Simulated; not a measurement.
# Lu2Sr2Cu2S6, PBE with spin-orbit coupling: a self-consistent calculation at fixed positions

Program: an electronic-structure code (development build), plane waves with its own PAW datasets. The cell matches entry 2021612 of the Crystallography Open Database, at 1.025 times its volume per atom.

## Input

Lengths are in Å, energies in eV and positions fractional. Keys for the starting density, mixing and convergence are left out.

```yaml
crystal:
  lattice:
    - [3.942849, 0.0, 0.0]
    - [1.971424, -6.527863, 0.0]
    - [0.0, 0.0, -10.102098]
  atoms:
    - { symbol: Lu, position: [0.0, 0.0, 0.0] }
    - { symbol: Lu, position: [0.0, 0.0, 0.5] }
    - { symbol: Sr, position: [0.74784, 0.50432, 0.75] }
    - { symbol: Sr, position: [0.25216, 0.49568, 0.25] }
    - { symbol: Cu, position: [0.47066, 0.05868, 0.75] }
    - { symbol: Cu, position: [0.52934, 0.94132, 0.25] }
    - { symbol: S, position: [0.36458, 0.27084, 0.9363] }
    - { symbol: S, position: [0.63542, 0.72916, 0.4363] }
    - { symbol: S, position: [0.63542, 0.72916, 0.0637] }
    - { symbol: S, position: [0.36458, 0.27084, 0.5637] }
    - { symbol: S, position: [0.0758, 0.8484, 0.75] }
    - { symbol: S, position: [0.9242, 0.1516, 0.25] }
kpoints:
  mp_grid: { grid: [5, 3, 2], shift: [0.5, 0.5, 0.5] }
magnetization:
  noncollinear: true
  spin_orbit: true
scf:
  occupations: { method: fermi_dirac }
hamiltonian:
  pseudopotentials: { kind: paw_fr }
  xc: pbe
basis:
  ecutwfc: 420
```

## Result

- Free energy: -55272.3173 eV per cell, -4606.0264 eV per atom (its zero depends on the PAW datasets)
- Energy extrapolated to zero smearing: -55272.3172 eV per cell
- Valence electrons: 144
- k-points at the start of the run: 8
- Spin: spinor wavefunctions, with every site's spin moment under 0.01 μB

Electrons near each atom are the smooth valence density's integral over a sphere (radii in Å: Lu 1.40, Sr 1.40, Cu 1.40, S 1.32). The spheres may overlap, only waves up to 11 Å⁻¹ are summed, and the values aren't ionic charges.

| Atom | Electrons |
|---|---|
| Lu 1 | 22.87 |
| Lu 2 | 22.87 |
| Sr 3 | 7.98 |
| Sr 4 | 7.98 |
| Cu 5 | 18.71 |
| Cu 6 | 18.71 |
| S 7 | 5.40 |
| S 8 | 5.40 |
| S 9 | 5.40 |
| S 10 | 5.40 |
| S 11 | 5.48 |
| S 12 | 5.48 |

Long-wave Fourier components of the smooth valence density, as its integral over the cell times exp(-iG·r), in electrons:

| h k l | d, Å | Re | Im |
|---|---|---|---|
| 0 1 0 | 6.528 | 65.4 | 0.00 |
| 0 1 1 | 5.483 | 11.7 | 0.00 |
| 0 1 -1 | 5.483 | -11.7 | 0.00 |
| 0 0 2 | 5.051 | -2.21 | 0.00 |
| 0 1 2 | 3.995 | 15.5 | 0.00 |
| 0 1 -2 | 3.995 | 15.5 | 0.00 |
| 1 0 0 | 3.775 | 3.82 | 0.00 |
| 1 1 0 | 3.775 | 3.82 | 0.00 |
| 1 0 1 | 3.536 | 1.91 | 0.00 |
| 1 0 -1 | 3.536 | -1.91 | 0.00 |
| 1 1 1 | 3.536 | -1.91 | 0.00 |
| 1 1 -1 | 3.536 | 1.91 | 0.00 |
| 0 2 0 | 3.264 | 54.5 | 0.00 |
| 0 2 1 | 3.106 | 13.9 | 0.00 |

This state isn't known to be the ground state.
